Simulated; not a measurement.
# Fe2Ga2O6, a composed functional: a self-consistent calculation at fixed positions

Program: an electronic-structure code (development build), plane waves with its own PAW datasets. The cell is a known structure type with other elements put in, at an estimated volume. It was generated, and needn't be a real material.

## Input

Lengths are in Å, energies in eV and positions fractional. Keys for the starting density, mixing and convergence are left out.

```yaml
crystal:
  lattice:
    - [4.98609361, 0.0, 0.0]
    - [-2.4930468, 4.3180873, 0.0]
    - [0.0, -2.87872155, 5.20526281]
  atoms:
    - { symbol: Fe, position: [0.0, 0.0, 0.0] }
    - { symbol: Fe, position: [0.5, 0.0, 0.5] }
    - { symbol: Ga, position: [0.25, 0.5, 0.75] }
    - { symbol: Ga, position: [0.75, 0.5, 0.25] }
    - { symbol: O, position: [0.54838, 0.5, 0.75] }
    - { symbol: O, position: [0.25, 0.79838, 0.75] }
    - { symbol: O, position: [0.95162, 0.20162, 0.75] }
    - { symbol: O, position: [0.45162, 0.5, 0.25] }
    - { symbol: O, position: [0.75, 0.20162, 0.25] }
    - { symbol: O, position: [0.04838, 0.79838, 0.25] }
kpoints:
  mp_grid: { grid: [4, 5, 4], shift: [0.0, 0.5, 0.0] }
magnetization:
  spin_polarized: false
scf:
  occupations: { method: fermi_dirac }
  lower_state_search: "off"
hamiltonian:
  pseudopotentials: { kind: paw }
  xc:
    exchange: { pbe: { weight: 1.0, kappa: 1.048, mu: 0.2284 } }
    correlation: lyp
basis:
  ecutwfc: 420
```

## Result

- Free energy: -19954.2648 eV per cell, -1995.4265 eV per atom (its zero depends on the PAW datasets)
- Energy extrapolated to zero smearing: -19954.0846 eV per cell
- Valence electrons: 94
- k-points at the start of the run: 42
- Spin: not polarised

Electrons near each atom are the smooth valence density's integral over a sphere (radii in Å: Fe 1.40, Ga 1.40, O 0.95). The spheres may overlap, only waves up to 11 Å⁻¹ are summed, and the values aren't ionic charges.

| Atom | Electrons |
|---|---|
| Fe 1 | 15.26 |
| Fe 2 | 15.26 |
| Ga 3 | 17.11 |
| Ga 4 | 17.11 |
| O 5 | 5.94 |
| O 6 | 5.94 |
| O 7 | 5.94 |
| O 8 | 5.94 |
| O 9 | 5.94 |
| O 10 | 5.94 |

Long-wave Fourier components of the smooth valence density, as its integral over the cell times exp(-iG·r), in electrons:

| h k l | d, Å | Re | Im |
|---|---|---|---|
| 0 1 0 | 3.779 | 1.17 | 0.00 |
| 1 -1 1 | 3.779 | 1.17 | 0.00 |
| 1 0 -1 | 3.779 | 1.17 | 0.00 |
| 0 1 -2 | 2.896 | 43.3 | 0.00 |
| 1 0 1 | 2.896 | 43.3 | 0.00 |
| 1 -1 -1 | 2.896 | 43.3 | 0.00 |
| 0 0 2 | 2.603 | -20.4 | 0.00 |
| 1 1 -1 | 2.493 | 25.1 | 0.00 |
| 1 -2 1 | 2.493 | 25.1 | 0.00 |
| 2 -1 0 | 2.493 | 25.1 | 0.00 |
| 1 1 0 | 2.248 | 17.5 | 0.00 |
| 1 1 -2 | 2.248 | -17.5 | 0.00 |
| 2 -1 1 | 2.248 | -17.5 | 0.00 |
| 1 -2 0 | 2.248 | -17.5 | 0.00 |

This state isn't known to be the ground state.
